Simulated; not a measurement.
# Al2ZnTe4Pb2H2O8, PBE: a self-consistent calculation at fixed positions

Program: an electronic-structure code (development build), plane waves with its own PAW datasets. The cell is a stack of two films. It was generated, and needn't be a real material.

## Input

Lengths are in Å, energies in eV and positions fractional. Keys for the starting density, mixing and convergence are left out.

```yaml
crystal:
  lattice:
    - [6.391153, -0.00827, -0.015701]
    - [1.206905, 5.395627, -0.040194]
    - [-0.029584, -0.082777, 11.78778]
  atoms:
    - { symbol: Al, position: [0.274291, 0.30411, 0.400415] }
    - { symbol: Zn, position: [0.074422, 0.916735, 0.125586] }
    - { symbol: Al, position: [0.690087, 0.612311, 0.264286] }
    - { symbol: Te, position: [0.011414, 0.209253, 0.335803] }
    - { symbol: Te, position: [0.406784, 0.531044, 0.186738] }
    - { symbol: Te, position: [0.80795, 0.823008, 0.059086] }
    - { symbol: Te, position: [0.585597, 0.937491, 0.448057] }
    - { symbol: Pb, position: [0.05968, 0.982083, 0.600552] }
    - { symbol: Pb, position: [0.545897, 0.01607, 0.807633] }
    - { symbol: H, position: [0.56282, 0.500677, 0.608818] }
    - { symbol: H, position: [0.039745, 0.503618, 0.789006] }
    - { symbol: O, position: [0.422962, 0.711137, 0.670902] }
    - { symbol: O, position: [0.289137, 0.637103, 0.86877] }
    - { symbol: O, position: [0.721566, 0.259214, 0.679803] }
    - { symbol: O, position: [0.833079, 0.348627, 0.864695] }
    - { symbol: O, position: [0.207403, 0.242434, 0.736992] }
    - { symbol: O, position: [0.825826, 0.857917, 0.937083] }
    - { symbol: O, position: [0.922744, 0.72381, 0.746888] }
    - { symbol: O, position: [0.306688, 0.096046, 0.949562] }
kpoints:
  mp_grid: { grid: [3, 4, 2], shift: [0.5, 0.5, 0.0] }
magnetization:
  spin_polarized: false
scf:
  occupations: { method: fermi_dirac }
  lower_state_search: "off"
hamiltonian:
  pseudopotentials: { kind: paw }
  xc: pbe
basis:
  ecutwfc: 420
```

## Result

- Free energy: -60658.9880 eV per cell, -3192.5783 eV per atom (its zero depends on the PAW datasets)
- Energy extrapolated to zero smearing: -60658.6313 eV per cell
- Valence electrons: 160
- k-points at the start of the run: 12
- Spin: not polarised

Electrons near each atom are the smooth valence density's integral over a sphere (radii in Å: Al 1.40, Zn 1.40, Te 1.40, Pb 1.40, H 0.66, O 0.95). The spheres may overlap, only waves up to 11 Å⁻¹ are summed, and the values aren't ionic charges.

| Atom | Electrons |
|---|---|
| Al 1 | 2.62 |
| Zn 2 | 11.63 |
| Al 3 | 2.34 |
| Te 4 | 14.45 |
| Te 5 | 14.32 |
| Te 6 | 16.21 |
| Te 7 | 14.07 |
| Pb 8 | 11.78 |
| Pb 9 | 11.72 |
| H 10 | 0.44 |
| H 11 | 0.46 |
| O 12 | 5.34 |
| O 13 | 5.13 |
| O 14 | 5.32 |
| O 15 | 5.17 |
| O 16 | 5.34 |
| O 17 | 6.29 |
| O 18 | 5.36 |
| O 19 | 5.28 |

Long-wave Fourier components of the smooth valence density, as its integral over the cell times exp(-iG·r), in electrons:

| h k l | d, Å | Re | Im |
|---|---|---|---|
| 0 0 1 | 11.787 | 10.2 | 6.99 |
| 1 0 0 | 6.239 | 6.07 | 4.59 |
| 0 0 2 | 5.893 | -12.9 | -2.62 |
| 1 0 -1 | 5.518 | 7.62 | 8.87 |
| 1 0 1 | 5.510 | -0.56 | -2.86 |
| 0 1 0 | 5.397 | 34.9 | 12.0 |
| 0 1 -1 | 4.933 | -7.94 | 8.82 |
| 0 1 1 | 4.881 | -5.21 | 26.0 |
| 1 1 0 | 4.606 | 2.95 | 2.85 |
| 1 1 -1 | 4.309 | 1.66 | 31.6 |
| 1 0 -2 | 4.288 | 9.99 | 21.6 |
| 1 0 2 | 4.280 | -4.18 | 5.08 |
| 1 1 1 | 4.271 | -5.00 | 7.91 |
| 0 1 -2 | 4.008 | 1.80 | 13.3 |

This state isn't known to be the ground state.
